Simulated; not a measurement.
# TiCs2Br6, a composed functional: a self-consistent calculation at fixed positions

Program: an electronic-structure code (development build), plane waves with its own PAW datasets. The cell is a known structure type with other elements put in, at an estimated volume. It was generated, and needn't be a real material.

## Input

Lengths are in Å, energies in eV and positions fractional. Keys for the starting density, mixing and convergence are left out.

```yaml
crystal:
  lattice:
    - [0.0, 5.073473, 5.073473]
    - [5.073473, 0.0, 5.073473]
    - [5.073473, 5.073473, 0.0]
  atoms:
    - { symbol: Ti, position: [0.0, 0.0, 0.0] }
    - { symbol: Cs, position: [0.25, 0.25, 0.25] }
    - { symbol: Cs, position: [0.75, 0.75, 0.75] }
    - { symbol: Br, position: [0.765, 0.235, 0.235] }
    - { symbol: Br, position: [0.235, 0.765, 0.235] }
    - { symbol: Br, position: [0.235, 0.765, 0.765] }
    - { symbol: Br, position: [0.765, 0.235, 0.765] }
    - { symbol: Br, position: [0.235, 0.235, 0.765] }
    - { symbol: Br, position: [0.765, 0.765, 0.235] }
kpoints:
  mp_grid: { grid: [2, 2, 2], shift: [0, 0, 0] }
magnetization:
  spin_polarized: false
scf:
  occupations: { method: fermi_dirac }
hamiltonian:
  pseudopotentials: { kind: paw }
  xc:
    exchange: pbe
    correlation: pbe
    exx: [{ coeff: 0.376, omega: 1.049 }, { coeff: 0.041 }]
basis:
  ecutwfc: 420
```

## Result

The hybrid ran on the mesh above. Its free energy and density were then corrected to a 3×3×3 mesh, by adding the change that a PBE run showed between the two meshes.

- Free energy: -30577.9565 eV per cell, -3397.5507 eV per atom (its zero depends on the PAW datasets)
- Valence electrons: 72
- k-points at the start of the run: 3
- Spin: not polarised

Electrons near each atom are the smooth valence density's integral over a sphere (radii in Å: Ti 1.40, Cs 1.40, Br 1.40). The spheres may overlap, only waves up to 11 Å⁻¹ are summed, and the values aren't ionic charges.

| Atom | Electrons |
|---|---|
| Ti 1 | 11.31 |
| Cs 2 | 6.71 |
| Cs 3 | 6.71 |
| Br 4 | 6.20 |
| Br 5 | 6.20 |
| Br 6 | 6.20 |
| Br 7 | 6.20 |
| Br 8 | 6.20 |
| Br 9 | 6.20 |

Long-wave Fourier components of the smooth valence density, as its integral over the cell times exp(-iG·r), in electrons:

| h k l | d, Å | Re | Im |
|---|---|---|---|
| 0 0 1 | 5.858 | 13.3 | 0.00 |
| 0 1 0 | 5.858 | 13.3 | 0.00 |
| 1 0 0 | 5.858 | 13.3 | 0.00 |
| 1 1 1 | 5.858 | 13.3 | 0.00 |
| 0 1 1 | 5.074 | 8.39 | 0.00 |
| 1 0 1 | 5.074 | 8.39 | 0.00 |
| 1 1 0 | 5.074 | 8.39 | 0.00 |
| 1 2 1 | 3.587 | 8.85 | 0.00 |
| 2 1 1 | 3.587 | 8.85 | 0.00 |
| 0 1 -1 | 3.587 | 8.85 | 0.00 |
| 1 0 -1 | 3.587 | 8.85 | 0.00 |
| 1 1 2 | 3.587 | 8.85 | 0.00 |
| 1 -1 0 | 3.587 | 8.85 | 0.00 |
| 0 1 2 | 3.059 | 6.69 | 0.00 |

This state isn't known to be the ground state.
